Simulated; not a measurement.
# NaYbSe2, r2SCAN: a self-consistent calculation at fixed positions

Program: an electronic-structure code (development build), plane waves with its own PAW datasets. The cell is a known structure type with other elements put in, at an estimated volume. It was generated, and needn't be a real material.

## Input

Lengths are in Å, energies in eV and positions fractional. Keys for the starting density, mixing and convergence are left out.

```yaml
crystal:
  lattice:
    - [1.944584, 3.368119, 0.0]
    - [-1.944584, 3.368119, 0.0]
    - [-1.944584, 1.122703, 7.157423]
  atoms:
    - { symbol: Na, position: [0.5, 0.0, 0.5] }
    - { symbol: Yb, position: [0.0, 0.0, 0.0] }
    - { symbol: Se, position: [0.2653, 0.4694, 0.7959] }
    - { symbol: Se, position: [0.7347, 0.5306, 0.2041] }
kpoints:
  mp_grid: { grid: [5, 6, 3], shift: [0.5, 0.5, 0.0] }
magnetization:
  spin_polarized: false
scf:
  occupations: { method: fermi_dirac }
  lower_state_search: standard
hamiltonian:
  pseudopotentials: { kind: paw }
  xc: r2scan
basis:
  ecutwfc: 500
```

## Result

- Free energy: -26257.1462 eV per cell, -6564.2866 eV per atom (its zero depends on the PAW datasets)
- Energy extrapolated to zero smearing: -26257.0654 eV per cell
- Valence electrons: 65
- k-points at the start of the run: 45
- Spin: not polarised

Electrons near each atom are the smooth valence density's integral over a sphere (radii in Å: Na 1.40, Yb 1.40, Se 1.40). The spheres may overlap, only waves up to 11 Å⁻¹ are summed, and the values aren't ionic charges.

| Atom | Electrons |
|---|---|
| Na 1 | 8.21 |
| Yb 2 | 22.25 |
| Se 3 | 15.24 |
| Se 4 | 15.24 |

Long-wave Fourier components of the smooth valence density, as its integral over the cell times exp(-iG·r), in electrons:

| h k l | d, Å | Re | Im |
|---|---|---|---|
| 0 0 1 | 7.157 | 22.2 | 0.00 |
| 0 0 2 | 3.579 | 4.65 | 0.00 |
| 0 1 1 | 3.327 | 8.18 | 0.00 |
| 1 0 0 | 3.327 | 8.18 | 0.00 |
| 1 1 0 | 3.327 | 8.18 | 0.00 |
| 0 1 0 | 3.214 | 1.39 | 0.00 |
| 1 0 -1 | 3.214 | 1.39 | 0.00 |
| 1 1 1 | 3.214 | 1.39 | 0.00 |
| 0 1 2 | 2.853 | 42.0 | 0.00 |
| 1 0 1 | 2.853 | 42.0 | 0.00 |
| 1 1 -1 | 2.853 | 42.0 | 0.00 |
| 1 0 -2 | 2.650 | -0.45 | 0.00 |
| 0 1 -1 | 2.650 | -0.45 | 0.00 |
| 1 1 2 | 2.650 | -0.46 | 0.00 |

This state isn't known to be the ground state.
